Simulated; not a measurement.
# Ag2Hg2As2S6, r2SCAN: a self-consistent calculation at fixed positions

Program: an electronic-structure code (development build), plane waves with its own PAW datasets. The cell is strained, with displaced atoms. It was generated, and needn't be a real material.

## Input

Lengths are in Å, energies in eV and positions fractional. Keys for the starting density, mixing and convergence are left out.

```yaml
crystal:
  lattice:
    - [-7.866614, -0.112632, -0.058742]
    - [-1.49607, -5.801828, 3.103982]
    - [-1.331681, 5.736007, 3.057663]
  atoms:
    - { symbol: Ag, position: [0.751243, 0.984629, 0.015742] }
    - { symbol: Ag, position: [0.252394, 0.016813, 0.969796] }
    - { symbol: Hg, position: [0.215082, 0.705167, 0.338118] }
    - { symbol: Hg, position: [0.721815, 0.336837, 0.710721] }
    - { symbol: As, position: [0.707676, 0.675449, 0.372893] }
    - { symbol: As, position: [0.213341, 0.371192, 0.67441] }
    - { symbol: S, position: [0.580931, 0.410068, 0.444229] }
    - { symbol: S, position: [0.0753, 0.451449, 0.422253] }
    - { symbol: S, position: [0.015312, 0.196532, 0.761104] }
    - { symbol: S, position: [0.524098, 0.753199, 0.181371] }
    - { symbol: S, position: [0.560897, 0.018736, 0.764834] }
    - { symbol: S, position: [0.057835, 0.764288, 0.024664] }
kpoints:
  mp_grid: { grid: [3, 4, 4], shift: [0.0, 0.5, 0.5] }
magnetization:
  spin_polarized: false
scf:
  occupations: { method: methfessel_paxton, width: 0.2333 }
  lower_state_search: "off"
hamiltonian:
  pseudopotentials: { kind: paw }
  xc: r2scan
basis:
  ecutwfc: 500
```

## Result

- Free energy: -58029.5913 eV per cell, -4835.7993 eV per atom (its zero depends on the PAW datasets)
- Energy extrapolated to zero smearing: -58029.5913 eV per cell
- Valence electrons: 144
- k-points at the start of the run: 24
- Spin: not polarised

Electrons near each atom are the smooth valence density's integral over a sphere (radii in Å: Ag 1.40, Hg 1.40, As 1.40, S 1.32). The spheres may overlap, only waves up to 11 Å⁻¹ are summed, and the values aren't ionic charges.

| Atom | Electrons |
|---|---|
| Ag 1 | 17.98 |
| Ag 2 | 17.91 |
| Hg 3 | 18.51 |
| Hg 4 | 18.58 |
| As 5 | 14.02 |
| As 6 | 13.97 |
| S 7 | 5.28 |
| S 8 | 5.28 |
| S 9 | 5.33 |
| S 10 | 5.33 |
| S 11 | 5.35 |
| S 12 | 5.31 |

Long-wave Fourier components of the smooth valence density, as the integral over the cell of the density times exp(-iG·r), in electrons:

| h k l | d, Å | Re | Im |
|---|---|---|---|
| 1 0 0 | 7.173 | 0.32 | 0.58 |
| 0 1 -1 | 5.767 | 0.58 | -1.82 |
| 0 1 0 | 5.468 | 2.96 | 4.30 |
| 1 1 0 | 5.436 | 4.93 | -1.64 |
| 0 0 1 | 5.430 | 3.55 | 6.28 |
| 1 0 1 | 5.315 | -4.43 | 2.61 |
| 1 1 -1 | 4.545 | -6.71 | 3.88 |
| 1 -1 1 | 4.446 | 5.64 | -4.10 |
| 1 0 -1 | 3.745 | 6.80 | -1.06 |
| 1 -1 0 | 3.729 | -8.70 | 1.87 |
| 2 1 0 | 3.698 | -3.11 | 11.8 |
| 2 0 1 | 3.633 | -6.58 | 9.00 |
| 2 0 0 | 3.586 | -58.5 | -32.4 |
| 1 1 1 | 3.388 | 1.99 | -0.60 |

This state isn't known to be the ground state.
